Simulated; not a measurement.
# IAu, r2SCAN: a self-consistent calculation at fixed positions

Program: an electronic-structure code (development build), plane waves with its own PAW datasets. The cell is a known structure type with other elements put in, at an estimated volume. It was generated, and needn't be a real material.

## Input

Lengths are in Å, energies in eV and positions fractional. Keys for the starting density, mixing and convergence are left out.

```yaml
crystal:
  lattice:
    - [4.245103, 0.0, 0.0]
    - [0.0, 4.245103, 0.0]
    - [0.0, 0.0, 4.245103]
  atoms:
    - { symbol: I, position: [0.5, 0.5, 0.5] }
    - { symbol: Au, position: [0.0, 0.0, 0.0] }
kpoints:
  mp_grid: { grid: [4, 4, 4], shift: [0.0, 0.0, 0.0] }
magnetization:
  spin_polarized: false
scf:
  occupations: { method: fermi_dirac }
  lower_state_search: "off"
hamiltonian:
  pseudopotentials: { kind: paw }
  xc: r2scan
basis:
  ecutwfc: 500
```

## Result

- Free energy: -20689.6367 eV per cell, -10344.8183 eV per atom (its zero depends on the PAW datasets)
- Energy extrapolated to zero smearing: -20689.6161 eV per cell
- Valence electrons: 36
- k-points at the start of the run: 10
- Spin: not polarised

Electrons near each atom are the smooth valence density's integral over a sphere (radii in Å: I 1.40, Au 1.40). The spheres may overlap, only waves up to 11 Å⁻¹ are summed, and the values aren't ionic charges.

| Atom | Electrons |
|---|---|
| I 1 | 14.94 |
| Au 2 | 17.44 |

Long-wave Fourier components of the smooth valence density, as its integral over the cell times exp(-iG·r), in electrons:

| h k l | d, Å | Re | Im |
|---|---|---|---|
| 0 0 1 | 4.245 | 1.90 | 0.00 |
| 0 1 0 | 4.245 | 1.90 | 0.00 |
| 1 0 0 | 4.245 | 1.90 | 0.00 |
| 0 1 1 | 3.002 | 21.8 | 0.00 |
| 0 1 -1 | 3.002 | 21.8 | 0.00 |
| 1 0 1 | 3.002 | 21.8 | 0.00 |
| 1 0 -1 | 3.002 | 21.8 | 0.00 |
| 1 1 0 | 3.002 | 21.8 | 0.00 |
| 1 -1 0 | 3.002 | 21.8 | 0.00 |
| 1 1 1 | 2.451 | 1.37 | 0.00 |
| 1 1 -1 | 2.451 | 1.37 | 0.00 |
| 1 -1 1 | 2.451 | 1.37 | 0.00 |
| 1 -1 -1 | 2.451 | 1.37 | 0.00 |
| 0 0 2 | 2.123 | 14.9 | 0.00 |

This state isn't known to be the ground state.
